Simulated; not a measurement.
# Bi2Au2Sc2, PBEsol: a self-consistent calculation at fixed positions

Program: an electronic-structure code (development build), plane waves with its own PAW datasets. The cell is a known structure type with other elements put in, at an estimated volume. It was generated, and needn't be a real material.

## Input

Lengths are in Å, energies in eV and positions fractional. Keys for the starting density, mixing and convergence are left out.

```yaml
crystal:
  lattice:
    - [4.581434, 0.0, 0.0]
    - [-2.290717, 3.967642, 0.0]
    - [0.0, 0.0, 7.645744]
  atoms:
    - { symbol: Bi, position: [0.3333, 0.6667, 0.25] }
    - { symbol: Bi, position: [0.6666, 0.3333, 0.75] }
    - { symbol: Au, position: [0.3333, 0.6667, 0.75] }
    - { symbol: Au, position: [0.6666, 0.3333, 0.25] }
    - { symbol: Sc, position: [0.0, 0.0, 0.0] }
    - { symbol: Sc, position: [0.0, 0.0, 0.5] }
kpoints:
  mp_grid: { grid: [5, 5, 3], shift: [0.0, 0.0, 0.0] }
magnetization:
  spin_polarized: false
scf:
  occupations: { method: cold, width: 0.1851 }
  lower_state_search: "off"
hamiltonian:
  pseudopotentials: { kind: paw }
  xc: pbesol
basis:
  ecutwfc: 420
```

## Result

- Free energy: -54722.6676 eV per cell, -9120.4446 eV per atom (its zero depends on the PAW datasets)
- Energy extrapolated to zero smearing: -54722.6683 eV per cell
- Valence electrons: 90
- k-points at the start of the run: 18
- Spin: not polarised

Electrons near each atom are the smooth valence density's integral over a sphere (radii in Å: Bi 1.40, Au 1.40, Sc 1.40). The spheres may overlap, only waves up to 11 Å⁻¹ are summed, and the values aren't ionic charges.

| Atom | Electrons |
|---|---|
| Bi 1 | 13.09 |
| Bi 2 | 13.09 |
| Au 3 | 18.03 |
| Au 4 | 18.03 |
| Sc 5 | 9.35 |
| Sc 6 | 9.35 |

Long-wave Fourier components of the smooth valence density, as its integral over the cell times exp(-iG·r), in electrons:

| h k l | d, Å | Re | Im |
|---|---|---|---|
| 0 1 0 | 3.968 | -9.10 | 0.00 |
| 1 0 0 | 3.968 | -9.11 | -0.01 |
| 1 -1 0 | 3.968 | -9.11 | -0.01 |
| 0 0 2 | 3.823 | -32.6 | 0.00 |
| 0 1 1 | 3.522 | -7.01 | 0.00 |
| 0 1 -1 | 3.522 | 7.01 | 0.00 |
| 1 0 1 | 3.522 | 7.00 | 0.00 |
| 1 0 -1 | 3.522 | -7.00 | 0.00 |
| 1 -1 1 | 3.522 | -7.00 | 0.00 |
| 1 -1 -1 | 3.522 | 7.00 | 0.00 |
| 0 1 2 | 2.753 | 29.4 | 0.00 |
| 0 1 -2 | 2.753 | 29.4 | 0.00 |
| 1 0 2 | 2.753 | 29.4 | 0.01 |
| 1 0 -2 | 2.753 | 29.4 | 0.01 |

This state isn't known to be the ground state.
